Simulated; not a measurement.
# Ce2Ni4, r2SCAN +U: a self-consistent calculation at fixed positions

Program: an electronic-structure code (development build), plane waves with its own PAW datasets. The cell matches entry 1524647 of the Crystallography Open Database, at 1.016 times its volume per atom.

## Input

Lengths are in Å, energies in eV and positions fractional. Keys for the starting density, mixing and convergence are left out.

```yaml
crystal:
  lattice:
    - [0.0, 3.63191267, 3.63191267]
    - [3.63191267, 0.0, 3.63191267]
    - [3.63191267, 3.63191267, 0.0]
  atoms:
    - { symbol: Ce, position: [0.0, 0.0, 0.0], spin: 1.0 }
    - { symbol: Ce, position: [0.25, 0.25, 0.25], spin: 1.0 }
    - { symbol: Ni, position: [0.625, 0.625, 0.625], spin: 2.0 }
    - { symbol: Ni, position: [0.125, 0.625, 0.625], spin: 2.0 }
    - { symbol: Ni, position: [0.625, 0.625, 0.125], spin: 2.0 }
    - { symbol: Ni, position: [0.625, 0.125, 0.625], spin: 2.0 }
kpoints:
  mp_grid: { grid: [4, 4, 4], shift: [0.0, 0.0, 0.0] }
magnetization:
  spin_polarized: true
scf:
  occupations: { method: fermi_dirac }
hamiltonian:
  pseudopotentials: { kind: paw }
  xc: r2scan
  hubbard:
    projectors: all-electron-ortho-atomic
    sites: [{ species: Ce, l: f, u_eff: 3.85 }]
basis:
  ecutwfc: 500
```

## Result

- Free energy: -36561.1697 eV per cell, -6093.5283 eV per atom (its zero depends on the PAW datasets)
- Energy extrapolated to zero smearing: -36561.1165 eV per cell
- Valence electrons: 96
- k-points at the start of the run: 8
- Spin: collinear
- Total spin moment of the cell: about 2.1 μB

Electrons near each atom are the smooth valence density's integral over a sphere (radii in Å: Ce 1.40, Ni 1.38). The spheres may overlap, only waves up to 11 Å⁻¹ are summed, and the values aren't ionic charges. The spin moments are the program's own, from other spheres that don't overlap.

| Atom | Electrons | Spin moment, μB |
|---|---|---|
| Ce 1 | 9.59 | 1.04 |
| Ce 2 | 9.59 | 1.04 |
| Ni 3 | 17.79 | -0.06 |
| Ni 4 | 17.79 | -0.06 |
| Ni 5 | 17.79 | -0.06 |
| Ni 6 | 17.79 | -0.06 |

Long-wave Fourier components of the smooth valence density, as its integral over the cell times exp(-iG·r), in electrons:

| h k l | d, Å | Re | Im |
|---|---|---|---|
| 0 1 0 | 4.194 | -14.8 | 14.8 |
| 1 0 0 | 4.194 | -14.8 | 14.8 |
| 0 0 1 | 4.194 | -14.8 | 14.8 |
| 1 1 1 | 4.194 | -14.8 | -14.8 |
| 1 -1 0 | 2.568 | 6.68 | 0.00 |
| 0 1 -1 | 2.568 | 6.68 | 0.00 |
| 1 0 -1 | 2.568 | 6.68 | 0.00 |
| 1 2 1 | 2.568 | 6.68 | 0.00 |
| 2 1 1 | 2.568 | 6.68 | 0.00 |
| 1 1 2 | 2.568 | 6.68 | 0.00 |
| 0 1 2 | 2.190 | 18.1 | 18.1 |
| 0 2 1 | 2.190 | 18.1 | 18.1 |
| 1 0 2 | 2.190 | 18.1 | 18.1 |
| 1 1 -1 | 2.190 | 18.1 | -18.1 |

This state isn't known to be the ground state. An open f shell has many self-consistent states, and a run often ends in a higher one.
